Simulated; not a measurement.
# Sb2Cu3Cl8S2Br, a composed functional: a self-consistent calculation at fixed positions

Program: an electronic-structure code (development build), plane waves with its own PAW datasets. The cell is a crystal's, with a point defect. It was generated, and needn't be a real material.

## Input

Lengths are in Å, energies in eV and positions fractional. Keys for the starting density, mixing and convergence are left out.

```yaml
crystal:
  lattice:
    - [-0.025136, 7.428636, -0.024347]
    - [6.51393, -3.73634, 0.042512]
    - [4.134336, 0.01316, -8.239608]
  atoms:
    - { symbol: Sb, position: [0.09517, 0.20928, 0.519849] }
    - { symbol: Sb, position: [0.894877, 0.785534, 0.426207] }
    - { symbol: Cu, position: [0.465004, 0.487695, 0.024744] }
    - { symbol: Cu, position: [0.985357, 0.470108, 0.028044] }
    - { symbol: Cu, position: [0.481151, 0.003172, 0.01302] }
    - { symbol: Cl, position: [0.752826, 0.99421, 0.540766] }
    - { symbol: Cl, position: [0.241363, 0.983125, 0.500163] }
    - { symbol: Cl, position: [0.451874, 0.391703, 0.691191] }
    - { symbol: Cl, position: [0.076482, 0.620493, 0.295364] }
    - { symbol: Cl, position: [0.585925, 0.67006, 0.272326] }
    - { symbol: Cl, position: [0.939143, 0.375159, 0.68719] }
    - { symbol: Cl, position: [0.992843, 0.935315, 0.864424] }
    - { symbol: Cl, position: [0.100429, 0.121729, 0.134932] }
    - { symbol: S, position: [0.63445, 0.245986, 0.114764] }
    - { symbol: S, position: [0.353512, 0.785632, 0.85714] }
    - { symbol: Br, position: [0.383921, 0.761223, 0.481231] }
kpoints:
  mp_grid: { grid: [3, 3, 2], shift: [0.0, 0.5, 0.5] }
magnetization:
  spin_polarized: false
scf:
  occupations: { method: fermi_dirac }
  lower_state_search: "off"
hamiltonian:
  pseudopotentials: { kind: paw }
  xc: { exchange: rpbe, correlation: pbe }
basis:
  ecutwfc: 420
```

## Result

- Free energy: -46143.7287 eV per cell, -2883.9830 eV per atom (its zero depends on the PAW datasets)
- Energy extrapolated to zero smearing: -46143.4825 eV per cell
- Valence electrons: 162
- k-points at the start of the run: 9
- Spin: not polarised

Electrons near each atom are the smooth valence density's integral over a sphere (radii in Å: Sb 1.40, Cu 1.40, Cl 1.28, S 1.32, Br 1.40). The spheres may overlap, only waves up to 11 Å⁻¹ are summed, and the values aren't ionic charges.

| Atom | Electrons |
|---|---|
| Sb 1 | 13.03 |
| Sb 2 | 12.79 |
| Cu 3 | 17.91 |
| Cu 4 | 18.18 |
| Cu 5 | 18.24 |
| Cl 6 | 6.39 |
| Cl 7 | 6.31 |
| Cl 8 | 6.10 |
| Cl 9 | 6.16 |
| Cl 10 | 6.17 |
| Cl 11 | 6.12 |
| Cl 12 | 6.09 |
| Cl 13 | 6.18 |
| S 14 | 5.31 |
| S 15 | 5.10 |
| Br 16 | 6.00 |

Long-wave Fourier components of the smooth valence density, as its integral over the cell times exp(-iG·r), in electrons:

| h k l | d, Å | Re | Im |
|---|---|---|---|
| 0 0 1 | 8.259 | 18.2 | -10.7 |
| 1 -1 0 | 6.289 | 0.47 | 5.02 |
| 0 1 1 | 6.242 | -10.7 | -5.60 |
| 1 0 0 | 6.238 | 4.12 | -10.1 |
| 0 1 0 | 5.824 | -4.30 | 0.82 |
| 1 0 1 | 5.688 | -25.7 | -2.96 |
| 1 -1 -1 | 5.687 | -23.0 | -3.45 |
| 1 -1 1 | 4.519 | -31.4 | -5.43 |
| 1 0 -1 | 4.481 | -32.3 | -1.21 |
| 0 1 2 | 4.420 | -26.3 | 4.44 |
| 0 0 2 | 4.129 | 59.1 | -11.4 |
| 0 1 -1 | 3.996 | -29.2 | -13.5 |
| 1 0 2 | 3.909 | -6.10 | -0.44 |
| 1 -1 -2 | 3.896 | -14.8 | -0.43 |

This state isn't known to be the ground state.
